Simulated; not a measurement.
# Al2Ti2Cu4, a composed functional: a self-consistent calculation at fixed positions

Program: an electronic-structure code (development build), plane waves with its own PAW datasets. The cell is a slab in vacuum. It was generated, and needn't be a real material.

## Input

Lengths are in Å, energies in eV and positions fractional. Keys for the starting density, mixing and convergence are left out.

```yaml
crystal:
  lattice:
    - [4.487463, 0.0, 0.0]
    - [2.068734, 6.717872, 0.0]
    - [0.0, 0.0, 13.963999]
  atoms:
    - { symbol: Al, position: [0.227987, 0.294401, 0.069679] }
    - { symbol: Al, position: [0.364516, 0.743292, 0.212524] }
    - { symbol: Ti, position: [0.477557, 0.565417, 0.023023] }
    - { symbol: Ti, position: [0.768513, 0.064484, 0.141527] }
    - { symbol: Cu, position: [0.357363, 0.937119, 0.070477] }
    - { symbol: Cu, position: [0.576592, 0.427336, 0.179463] }
    - { symbol: Cu, position: [0.986106, 0.645893, 0.141203] }
    - { symbol: Cu, position: [0.299777, 0.165845, 0.224173] }
kpoints:
  mp_grid: { grid: [4, 3, 1], shift: [0.5, 0.5, 0.0] }
magnetization:
  spin_polarized: false
scf:
  occupations: { method: fermi_dirac }
  lower_state_search: "off"
hamiltonian:
  pseudopotentials: { kind: paw }
  xc: { exchange: r2scan, correlation: pbesol }
basis:
  ecutwfc: 500
```

## Result

- Free energy: -32636.7097 eV per cell, -4079.5887 eV per atom (its zero depends on the PAW datasets)
- Energy extrapolated to zero smearing: -32636.5784 eV per cell
- Valence electrons: 106
- k-points at the start of the run: 6
- Spin: not polarised

Electrons near each atom are the smooth valence density's integral over a sphere (radii in Å: Al 1.40, Ti 1.40, Cu 1.40). The spheres may overlap, only waves up to 11 Å⁻¹ are summed, and the values aren't ionic charges.

| Atom | Electrons |
|---|---|
| Al 1 | 2.32 |
| Al 2 | 2.24 |
| Ti 3 | 10.70 |
| Ti 4 | 10.79 |
| Cu 5 | 18.73 |
| Cu 6 | 18.83 |
| Cu 7 | 18.60 |
| Cu 8 | 18.56 |

Long-wave Fourier components of the smooth valence density, as its integral over the cell times exp(-iG·r), in electrons:

| h k l | d, Å | Re | Im |
|---|---|---|---|
| 0 0 1 | 13.964 | 61.8 | -72.7 |
| 0 0 2 | 6.982 | -13.1 | -67.6 |
| 0 1 0 | 6.718 | -1.95 | -2.22 |
| 0 1 1 | 6.054 | -10.9 | 10.7 |
| 0 1 -1 | 6.054 | 8.47 | 8.01 |
| 0 1 2 | 4.841 | 8.01 | 23.6 |
| 0 1 -2 | 4.841 | -1.70 | 20.5 |
| 0 0 3 | 4.655 | -35.6 | -14.2 |
| 1 0 0 | 4.289 | -22.1 | -14.1 |
| 1 1 0 | 4.222 | -2.59 | -2.51 |
| 1 0 1 | 4.100 | -21.6 | 4.09 |
| 1 0 -1 | 4.100 | -6.39 | -18.2 |
| 1 1 1 | 4.041 | 7.35 | 1.61 |
| 1 1 -1 | 4.041 | -0.32 | -10.9 |

This state isn't known to be the ground state.
